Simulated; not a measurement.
# K2OsBr6, r2SCAN: a self-consistent calculation at fixed positions

Program: an electronic-structure code (development build), plane waves with its own PAW datasets. The cell is a slab in vacuum. It was generated, and needn't be a real material.

## Input

Lengths are in Å, energies in eV and positions fractional. Keys for the starting density, mixing and convergence are left out.

```yaml
crystal:
  lattice:
    - [7.19235, 0.0, 0.0]
    - [-3.624698, 6.225072, 0.0]
    - [0.0, 0.0, 21.35515443]
  atoms:
    - { symbol: K, position: [0.396423, 0.645879, 0.46962257] }
    - { symbol: K, position: [0.082611, 0.971649, 0.60196963] }
    - { symbol: Os, position: [0.0513, 0.980112, 0.39803037] }
    - { symbol: Br, position: [0.959335, 0.166411, 0.46307851] }
    - { symbol: Br, position: [0.376656, 0.076609, 0.47640436] }
    - { symbol: Br, position: [0.5282, 0.491087, 0.59370049] }
    - { symbol: Br, position: [0.010877, 0.435078, 0.60127049] }
    - { symbol: Br, position: [0.518552, 0.941142, 0.59179661] }
    - { symbol: Br, position: [0.856263, 0.61206, 0.44880106] }
kpoints:
  mp_grid: { grid: [3, 3, 1], shift: [0.0, 0.0, 0.0] }
magnetization:
  spin_polarized: false
scf:
  occupations: { method: fermi_dirac }
  lower_state_search: "off"
hamiltonian:
  pseudopotentials: { kind: paw }
  xc: r2scan
efield:
  axis: 3
  dipole_correction: true
basis:
  ecutwfc: 500
```

## Result

- Free energy: -31241.6940 eV per cell, -3471.2993 eV per atom (its zero depends on the PAW datasets)
- Energy extrapolated to zero smearing: -31241.5366 eV per cell
- Valence electrons: 76
- k-points at the start of the run: 5
- Spin: not polarised

Electrons near each atom are the smooth valence density's integral over a sphere (radii in Å: K 1.40, Os 1.40, Br 1.40). The spheres may overlap, only waves up to 11 Å⁻¹ are summed, and the values aren't ionic charges.

| Atom | Electrons |
|---|---|
| K 1 | 7.82 |
| K 2 | 7.79 |
| Os 3 | 14.63 |
| Br 4 | 6.25 |
| Br 5 | 6.01 |
| Br 6 | 5.93 |
| Br 7 | 5.91 |
| Br 8 | 5.94 |
| Br 9 | 6.03 |

Long-wave Fourier components of the smooth valence density, as its integral over the cell times exp(-iG·r), in electrons:

| h k l | d, Å | Re | Im |
|---|---|---|---|
| 0 0 1 | 21.355 | -65.5 | 1.19 |
| 0 0 2 | 10.678 | 39.0 | -0.11 |
| 0 0 3 | 7.118 | -8.37 | -3.97 |
| 1 -1 0 | 6.240 | 13.4 | -5.00 |
| 0 1 0 | 6.225 | 14.2 | 4.49 |
| 1 0 0 | 6.215 | 12.8 | -9.29 |
| 1 -1 1 | 5.990 | -13.6 | -3.34 |
| 1 -1 -1 | 5.990 | -7.61 | 10.3 |
| 0 1 1 | 5.976 | -9.93 | -10.3 |
| 0 1 -1 | 5.976 | -12.6 | 2.43 |
| 1 0 1 | 5.968 | -10.2 | 0.61 |
| 1 0 -1 | 5.968 | -8.72 | 15.4 |
| 1 -1 2 | 5.388 | 8.03 | 10.8 |
| 1 -1 -2 | 5.388 | -0.89 | -10.1 |

This state isn't known to be the ground state.
